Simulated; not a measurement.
# F6Rb2PbCo, r2SCAN +U: a self-consistent calculation at fixed positions

Program: an electronic-structure code (development build), plane waves with its own PAW datasets. The cell is a known structure type with other elements put in, at an estimated volume. It was generated, and needn't be a real material.

## Input

Lengths are in Å, energies in eV and positions fractional. Keys for the starting density, mixing and convergence are left out.

```yaml
crystal:
  lattice:
    - [0.0, 4.33058746, 4.33058746]
    - [4.33058746, 0.0, 4.33058746]
    - [4.33058746, 4.33058746, 0.0]
  symmetry: { detect: false, time_reversal: true }
  atoms:
    - { symbol: F, position: [0.78, 0.22, 0.22] }
    - { symbol: F, position: [0.22, 0.78, 0.22] }
    - { symbol: F, position: [0.22, 0.78, 0.78] }
    - { symbol: F, position: [0.78, 0.22, 0.78] }
    - { symbol: F, position: [0.22, 0.22, 0.78] }
    - { symbol: F, position: [0.78, 0.78, 0.22] }
    - { symbol: Rb, position: [0.25, 0.25, 0.25] }
    - { symbol: Rb, position: [0.75, 0.75, 0.75] }
    - { symbol: Pb, position: [0.5, 0.5, 0.5] }
    - { symbol: Co, position: [0.0, 0.0, 0.0], spin: 3.0 }
kpoints:
  mp_grid: { grid: [4, 4, 4], shift: [0.0, 0.0, 0.0] }
magnetization:
  spin_polarized: true
scf:
  occupations: { method: fermi_dirac }
  lower_state_search: standard
hamiltonian:
  pseudopotentials: { kind: paw }
  xc: r2scan
  hubbard:
    projectors: all-electron-ortho-atomic
    sites: [{ species: Co, l: d, u_eff: 5.91 }]
basis:
  ecutwfc: 500
```

## Result

- Free energy: -28474.4230 eV per cell, -2847.4423 eV per atom (its zero depends on the PAW datasets)
- Energy extrapolated to zero smearing: -28474.4230 eV per cell
- Valence electrons: 91
- k-points at the start of the run: 36
- Spin: collinear
- Total spin moment of the cell: about 3.0 μB

Electrons near each atom are the smooth valence density's integral over a sphere (radii in Å: F 0.96, Rb 1.40, Pb 1.40, Co 1.39). The spheres may overlap, only waves up to 11 Å⁻¹ are summed, and the values aren't ionic charges. The spin moments are the program's own, from other spheres that don't overlap.

| Atom | Electrons | Spin moment, μB |
|---|---|---|
| F 1 | 6.77 | 0.02 |
| F 2 | 6.77 | 0.02 |
| F 3 | 6.77 | 0.02 |
| F 4 | 6.77 | 0.02 |
| F 5 | 6.77 | 0.02 |
| F 6 | 6.77 | 0.02 |
| Rb 7 | 7.47 | 0.00 |
| Rb 8 | 7.47 | 0.00 |
| Pb 9 | 11.82 | 0.01 |
| Co 10 | 17.45 | 2.58 |

Eigenvalues of the Hubbard occupation matrices (spin up; spin down):

- Co 10 3d: 0.99 0.99 1.00 1.00 1.00; 0.03 0.09 0.09 1.00 1.00

Long-wave Fourier components of the smooth valence density, as its integral over the cell times exp(-iG·r), in electrons:

| h k l | d, Å | Re | Im |
|---|---|---|---|
| 0 0 1 | 5.000 | 11.5 | 0.00 |
| 0 1 0 | 5.000 | 11.5 | 0.00 |
| 1 0 0 | 5.000 | 11.5 | 0.00 |
| 1 1 1 | 5.000 | 11.5 | 0.00 |
| 0 1 1 | 4.331 | 25.9 | 0.00 |
| 1 0 1 | 4.331 | 25.9 | 0.00 |
| 1 1 0 | 4.331 | 25.9 | 0.00 |
| 0 1 -1 | 3.062 | 19.0 | 0.00 |
| 1 0 -1 | 3.062 | 19.1 | 0.00 |
| 1 1 2 | 3.062 | 19.0 | 0.00 |
| 1 2 1 | 3.062 | 19.0 | 0.00 |
| 1 -1 0 | 3.062 | 19.1 | 0.00 |
| 2 1 1 | 3.062 | 19.1 | 0.00 |
| 0 1 2 | 2.611 | 3.46 | 0.00 |

This state isn't known to be the ground state.
